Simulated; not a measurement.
# Bi2V6, r2SCAN: a self-consistent calculation at fixed positions

Program: an electronic-structure code (development build), plane waves with its own PAW datasets. The cell is a known structure type with other elements put in, then strained and with its atoms displaced. It was generated, and needn't be a real material.

## Input

Lengths are in Å, energies in eV and positions fractional. Keys for the starting density, mixing and convergence are left out.

```yaml
crystal:
  lattice:
    - [4.929126, -0.157066, 0.061495]
    - [-0.157066, 5.048853, -0.065231]
    - [0.061495, -0.065231, 5.005074]
  atoms:
    - { symbol: Bi, position: [0.002701, 0.976232, 0.022469] }
    - { symbol: Bi, position: [0.488367, 0.502443, 0.476757] }
    - { symbol: V, position: [0.271395, 0.000998, 0.458526] }
    - { symbol: V, position: [0.470205, 0.745282, 0.991736] }
    - { symbol: V, position: [0.771876, 0.976702, 0.517994] }
    - { symbol: V, position: [0.489001, 0.249939, 0.01963] }
    - { symbol: V, position: [0.010962, 0.505346, 0.744637] }
    - { symbol: V, position: [0.019079, 0.515001, 0.230402] }
kpoints:
  mp_grid: { grid: [4, 4, 4], shift: [0.5, 0.5, 0.5] }
magnetization:
  spin_polarized: false
scf:
  occupations: { method: fermi_dirac, width: 0.0555 }
  lower_state_search: "off"
hamiltonian:
  pseudopotentials: { kind: paw }
  xc: r2scan
basis:
  ecutwfc: 500
```

## Result

- Free energy: -42322.2563 eV per cell, -5290.2820 eV per atom (its zero depends on the PAW datasets)
- Energy extrapolated to zero smearing: -42322.2342 eV per cell
- Valence electrons: 108
- k-points at the start of the run: 32
- Spin: not polarised

Electrons near each atom are the smooth valence density's integral over a sphere (radii in Å: Bi 1.40, V 1.40). The spheres may overlap, only waves up to 11 Å⁻¹ are summed, and the values aren't ionic charges.

| Atom | Electrons |
|---|---|
| Bi 1 | 13.37 |
| Bi 2 | 13.34 |
| V 3 | 12.47 |
| V 4 | 12.44 |
| V 5 | 12.33 |
| V 6 | 12.37 |
| V 7 | 12.33 |
| V 8 | 12.49 |

Long-wave Fourier components of the smooth valence density, as its integral over the cell times exp(-iG·r), in electrons:

| h k l | d, Å | Re | Im |
|---|---|---|---|
| 0 1 0 | 5.040 | -0.51 | 4.85 |
| 0 0 1 | 5.003 | 1.34 | -5.62 |
| 1 0 0 | 4.921 | 0.17 | -5.90 |
| 1 -1 0 | 3.636 | 0.35 | -0.57 |
| 0 1 -1 | 3.595 | -0.04 | 1.52 |
| 1 0 1 | 3.550 | -3.44 | -0.96 |
| 0 1 1 | 3.507 | -2.21 | -1.36 |
| 1 0 -1 | 3.468 | 4.51 | -3.52 |
| 1 1 0 | 3.416 | -0.23 | 4.91 |
| 1 -1 1 | 2.992 | -7.59 | -3.83 |
| 1 -1 -1 | 2.893 | 1.76 | -0.06 |
| 1 1 -1 | 2.822 | 2.06 | 2.42 |
| 1 1 1 | 2.821 | 1.09 | -1.29 |
| 0 2 0 | 2.520 | 26.6 | 1.36 |

This state isn't known to be the ground state.
